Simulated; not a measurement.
# Ru2LiO6Ag3, PBE +U: a self-consistent calculation at fixed positions

Program: an electronic-structure code (development build), plane waves with its own PAW datasets. The cell is strained, with displaced atoms. It was generated, and needn't be a real material.

## Input

Lengths are in Å, energies in eV and positions fractional. Keys for the starting density, mixing and convergence are left out.

```yaml
crystal:
  lattice:
    - [2.703782, 4.658291, -0.033532]
    - [2.619767, -4.609699, 0.086647]
    - [1.737057, 0.100002, -6.193302]
  atoms:
    - { symbol: Ru, position: [0.338338, 0.707618, 0.966825] }
    - { symbol: Ru, position: [0.681525, 0.35337, 0.984449] }
    - { symbol: Li, position: [0.962554, 0.959629, 0.017534] }
    - { symbol: O, position: [0.363644, 0.345405, 0.891044] }
    - { symbol: O, position: [0.588558, 0.628509, 0.176396] }
    - { symbol: O, position: [0.694727, 0.053596, 0.836235] }
    - { symbol: O, position: [0.980992, 0.355649, 0.133533] }
    - { symbol: O, position: [0.303089, 0.940852, 0.133562] }
    - { symbol: O, position: [0.060024, 0.720987, 0.824568] }
    - { symbol: Ag, position: [0.822726, 0.248531, 0.47915] }
    - { symbol: Ag, position: [0.164428, 0.788438, 0.478594] }
    - { symbol: Ag, position: [0.529253, 0.518674, 0.482309] }
kpoints:
  mp_grid: { grid: [4, 4, 3], shift: [0.0, 0.0, 0.0] }
magnetization:
  spin_polarized: false
scf:
  occupations: { method: fermi_dirac }
  lower_state_search: "off"
hamiltonian:
  pseudopotentials: { kind: paw }
  xc: pbe
  hubbard:
    projectors: all-electron-ortho-atomic
    sites: [{ species: Ag, l: d, u_eff: 1.44 }]
basis:
  ecutwfc: 420
```

## Result

- Free energy: -38129.4285 eV per cell, -3177.4524 eV per atom (its zero depends on the PAW datasets)
- Energy extrapolated to zero smearing: -38129.2833 eV per cell
- Valence electrons: 128
- k-points at the start of the run: 26
- Spin: not polarised

Electrons near each atom are the smooth valence density's integral over a sphere (radii in Å: Ru 1.40, Li 1.40, O 0.95, Ag 1.40). The spheres may overlap, only waves up to 11 Å⁻¹ are summed, and the values aren't ionic charges.

| Atom | Electrons |
|---|---|
| Ru 1 | 16.34 |
| Ru 2 | 15.73 |
| Li 3 | 3.55 |
| O 4 | 5.66 |
| O 5 | 5.66 |
| O 6 | 5.74 |
| O 7 | 5.71 |
| O 8 | 5.77 |
| O 9 | 5.72 |
| Ag 10 | 18.12 |
| Ag 11 | 18.12 |
| Ag 12 | 18.20 |

Eigenvalues of the Hubbard occupation matrices (for one spin):

- Ag 10 4d: 0.94 0.99 0.99 0.99 1.00
- Ag 11 4d: 0.92 0.99 0.99 0.99 1.00
- Ag 12 4d: 0.91 0.99 0.99 0.99 0.99

Long-wave Fourier components of the smooth valence density, as the integral over the cell of the density times exp(-iG·r), in electrons:

| h k l | d, Å | Re | Im |
|---|---|---|---|
| 0 0 1 | 6.209 | -0.97 | -2.51 |
| 1 -1 0 | 4.632 | -24.6 | -6.93 |
| 1 0 0 | 4.515 | -11.2 | 2.25 |
| 0 1 0 | 4.475 | -21.1 | 4.63 |
| 1 0 1 | 4.160 | -8.72 | -5.18 |
| 0 1 1 | 4.065 | 2.67 | 2.38 |
| 1 -1 1 | 3.761 | -2.81 | 0.67 |
| 1 -1 -1 | 3.666 | -3.55 | 4.77 |
| 0 1 -1 | 3.310 | 2.30 | -3.55 |
| 1 0 -1 | 3.293 | -8.72 | -4.30 |
| 0 0 2 | 3.104 | 50.4 | 14.5 |
| 1 0 2 | 2.907 | -6.99 | -1.91 |
| 0 1 2 | 2.852 | -15.4 | -4.50 |
| 2 -1 0 | 2.659 | -30.3 | -1.12 |

This state isn't known to be the ground state.
